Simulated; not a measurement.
# Th4Se4, a composed functional: a self-consistent calculation at fixed positions

Program: an electronic-structure code (development build), plane waves with its own PAW datasets. The cell is strained, with displaced atoms. It was generated, and needn't be a real material.

## Input

Lengths are in Å, energies in eV and positions fractional. Keys for the starting density, mixing and convergence are left out.

```yaml
crystal:
  lattice:
    - [-2.903742, -0.001823, 2.903287]
    - [2.918656, -5.838994, 2.921848]
    - [2.894503, 5.811195, 2.890402]
  atoms:
    - { symbol: Th, position: [0.999892, 0.272128, 0.774154] }
    - { symbol: Th, position: [0.023567, 0.773973, 0.280234] }
    - { symbol: Th, position: [0.570329, 0.27492, 0.234185] }
    - { symbol: Th, position: [0.513775, 0.755249, 0.743923] }
    - { symbol: Se, position: [0.998737, 0.975091, 0.994452] }
    - { symbol: Se, position: [0.012825, 0.506587, 0.502879] }
    - { symbol: Se, position: [0.517449, 0.997125, 0.4856] }
    - { symbol: Se, position: [0.546478, 0.479311, 0.996458] }
kpoints:
  mp_grid: { grid: [5, 3, 3], shift: [0.0, 0.0, 0.0] }
magnetization:
  spin_polarized: false
scf:
  occupations: { method: fermi_dirac }
  lower_state_search: "off"
hamiltonian:
  pseudopotentials: { kind: paw }
  xc: { exchange: r2scan, correlation: pbe }
basis:
  ecutwfc: 500
```

## Result

- Free energy: -74892.2049 eV per cell, -9361.5256 eV per atom (its zero depends on the PAW datasets)
- Energy extrapolated to zero smearing: -74892.1137 eV per cell
- Valence electrons: 112
- k-points at the start of the run: 23
- Spin: not polarised

Electrons near each atom are the smooth valence density's integral over a sphere (radii in Å: Th 1.40, Se 1.40). The spheres may overlap, only waves up to 11 Å⁻¹ are summed, and the values aren't ionic charges.

| Atom | Electrons |
|---|---|
| Th 1 | 8.69 |
| Th 2 | 8.69 |
| Th 3 | 8.70 |
| Th 4 | 8.63 |
| Se 5 | 15.44 |
| Se 6 | 15.48 |
| Se 7 | 15.47 |
| Se 8 | 15.63 |

Long-wave Fourier components of the smooth valence density, as the integral over the cell of the density times exp(-iG·r), in electrons:

| h k l | d, Å | Re | Im |
|---|---|---|---|
| 0 1 0 | 6.738 | -1.10 | 1.35 |
| 0 0 1 | 6.695 | 0.28 | -0.12 |
| 0 1 -1 | 5.825 | -0.29 | -2.43 |
| 0 1 1 | 4.110 | -0.66 | -5.33 |
| 1 0 0 | 4.106 | 1.17 | 6.56 |
| 0 2 -1 | 3.520 | -2.24 | 7.97 |
| 1 1 0 | 3.507 | 2.95 | 1.54 |
| 1 -1 0 | 3.506 | -2.97 | -4.56 |
| 0 1 -2 | 3.502 | 1.41 | -2.12 |
| 1 0 -1 | 3.501 | -1.07 | 2.54 |
| 1 0 1 | 3.499 | 1.04 | 4.61 |
| 0 2 0 | 3.369 | 27.6 | 10.7 |
| 1 1 -1 | 3.357 | 28.7 | 0.28 |
| 1 -1 1 | 3.355 | 27.1 | -5.13 |

This state isn't known to be the ground state.
